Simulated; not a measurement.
# Zn4Te4, a composed functional: a self-consistent calculation at fixed positions

Program: an electronic-structure code (development build), plane waves with its own PAW datasets. The cell is strained, with displaced atoms. It was generated, and needn't be a real material.

## Input

Lengths are in Å, energies in eV and positions fractional. Keys for the starting density, mixing and convergence are left out.

```yaml
crystal:
  lattice:
    - [6.191194, 3.586722, -0.040563]
    - [-2.062547, 3.58467, -0.004642]
    - [-0.029401, -0.025749, 6.737662]
  atoms:
    - { symbol: Zn, position: [0.155585, 0.48335, 0.99383] }
    - { symbol: Zn, position: [0.659356, 0.027258, 0.001017] }
    - { symbol: Zn, position: [0.360211, 0.944462, 0.546402] }
    - { symbol: Zn, position: [0.84505, 0.527028, 0.481161] }
    - { symbol: Te, position: [0.165624, 0.462957, 0.335247] }
    - { symbol: Te, position: [0.653642, 0.979997, 0.349452] }
    - { symbol: Te, position: [0.350425, 0.987688, 0.899305] }
    - { symbol: Te, position: [0.833601, 0.518031, 0.889096] }
kpoints:
  mp_grid: { grid: [3, 4, 3], shift: [0.0, 0.0, 0.0] }
magnetization:
  spin_polarized: false
scf:
  occupations: { method: fermi_dirac, width: 0.0111 }
  lower_state_search: "off"
hamiltonian:
  pseudopotentials: { kind: paw }
  xc: { exchange: r2scan, correlation: pbesol }
basis:
  ecutwfc: 500
```

## Result

- Free energy: -41342.1259 eV per cell, -5167.7657 eV per atom (its zero depends on the PAW datasets)
- Energy extrapolated to zero smearing: -41342.1259 eV per cell
- Valence electrons: 112
- k-points at the start of the run: 19
- Spin: not polarised

Electrons near each atom are the smooth valence density's integral over a sphere (radii in Å: Zn 1.40, Te 1.40). The spheres may overlap, only waves up to 11 Å⁻¹ are summed, and the values aren't ionic charges.

| Atom | Electrons |
|---|---|
| Zn 1 | 11.73 |
| Zn 2 | 11.84 |
| Zn 3 | 11.36 |
| Zn 4 | 11.33 |
| Te 5 | 14.36 |
| Te 6 | 14.43 |
| Te 7 | 14.49 |
| Te 8 | 14.37 |

Long-wave Fourier components of the smooth valence density, as the integral over the cell of the density times exp(-iG·r), in electrons:

| h k l | d, Å | Re | Im |
|---|---|---|---|
| 1 0 0 | 7.155 | -2.76 | 1.03 |
| 0 0 1 | 6.737 | 7.22 | -4.05 |
| 1 0 -1 | 4.933 | -1.14 | 1.26 |
| 1 0 1 | 4.877 | 2.18 | -3.39 |
| 0 1 0 | 4.136 | -0.27 | 3.29 |
| 1 1 0 | 3.585 | -45.9 | -1.75 |
| 2 0 0 | 3.577 | -30.2 | 0.77 |
| 1 -1 0 | 3.576 | -41.8 | 3.75 |
| 0 1 -1 | 3.528 | 3.13 | -7.89 |
| 0 1 1 | 3.521 | -2.76 | -1.97 |
| 0 0 2 | 3.369 | 30.7 | 36.9 |
| 1 1 -1 | 3.175 | -25.2 | 3.84 |
| 2 0 -1 | 3.175 | 23.4 | -9.98 |
| 1 -1 -1 | 3.163 | -28.8 | 5.20 |

This state isn't known to be the ground state.
